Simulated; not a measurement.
# Ga2CaAl2, PBE: a self-consistent calculation at fixed positions

Program: an electronic-structure code (development build), plane waves with its own PAW datasets. The cell is strained, with displaced atoms. It was generated, and needn't be a real material.

## Input

Lengths are in Å, energies in eV and positions fractional. Keys for the starting density, mixing and convergence are left out.

```yaml
crystal:
  lattice:
    - [0.011309, 4.164867, 0.001532]
    - [4.13671, 0.011309, 0.000414]
    - [2.073476, 2.086116, -5.370314]
  atoms:
    - { symbol: Ga, position: [0.373645, 0.377374, 0.254298] }
    - { symbol: Ga, position: [0.587554, 0.564828, 0.78584] }
    - { symbol: Ca, position: [0.977878, 0.993235, 0.954369] }
    - { symbol: Al, position: [0.731483, 0.23852, 0.531377] }
    - { symbol: Al, position: [0.295709, 0.758344, 0.463122] }
kpoints:
  mp_grid: { grid: [5, 5, 4], shift: [0.5, 0.5, 0.0] }
magnetization:
  spin_polarized: false
scf:
  occupations: { method: fermi_dirac }
  lower_state_search: "off"
hamiltonian:
  pseudopotentials: { kind: paw }
  xc: pbe
basis:
  ecutwfc: 420
```

## Result

- Free energy: -10458.6597 eV per cell, -2091.7319 eV per atom (its zero depends on the PAW datasets)
- Energy extrapolated to zero smearing: -10458.6303 eV per cell
- Valence electrons: 42
- k-points at the start of the run: 51
- Spin: not polarised

Electrons near each atom are the smooth valence density's integral over a sphere (radii in Å: Ga 1.40, Ca 1.40, Al 1.40). The spheres may overlap, only waves up to 11 Å⁻¹ are summed, and the values aren't ionic charges.

| Atom | Electrons |
|---|---|
| Ga 1 | 12.47 |
| Ga 2 | 12.39 |
| Ca 3 | 8.53 |
| Al 4 | 2.34 |
| Al 5 | 2.31 |

Long-wave Fourier components of the smooth valence density, as its integral over the cell times exp(-iG·r), in electrons:

| h k l | d, Å | Re | Im |
|---|---|---|---|
| 0 0 1 | 5.371 | 6.34 | 1.95 |
| 1 0 0 | 3.884 | -9.82 | -0.97 |
| 1 0 1 | 3.882 | -8.29 | 2.90 |
| 0 1 0 | 3.861 | -9.99 | -2.81 |
| 0 1 1 | 3.860 | -6.33 | 1.48 |
| 1 1 1 | 2.943 | 21.3 | 5.68 |
| 1 -1 0 | 2.927 | 22.4 | -0.44 |
| 1 0 -1 | 2.716 | 14.5 | 1.52 |
| 1 0 2 | 2.714 | 15.1 | 1.91 |
| 0 1 -1 | 2.708 | 12.5 | 1.22 |
| 0 1 2 | 2.707 | 16.1 | 2.11 |
| 0 0 2 | 2.686 | -11.6 | 6.98 |
| 1 1 0 | 2.582 | 10.0 | 2.36 |
| 1 1 2 | 2.580 | 2.01 | 3.18 |

This state isn't known to be the ground state.
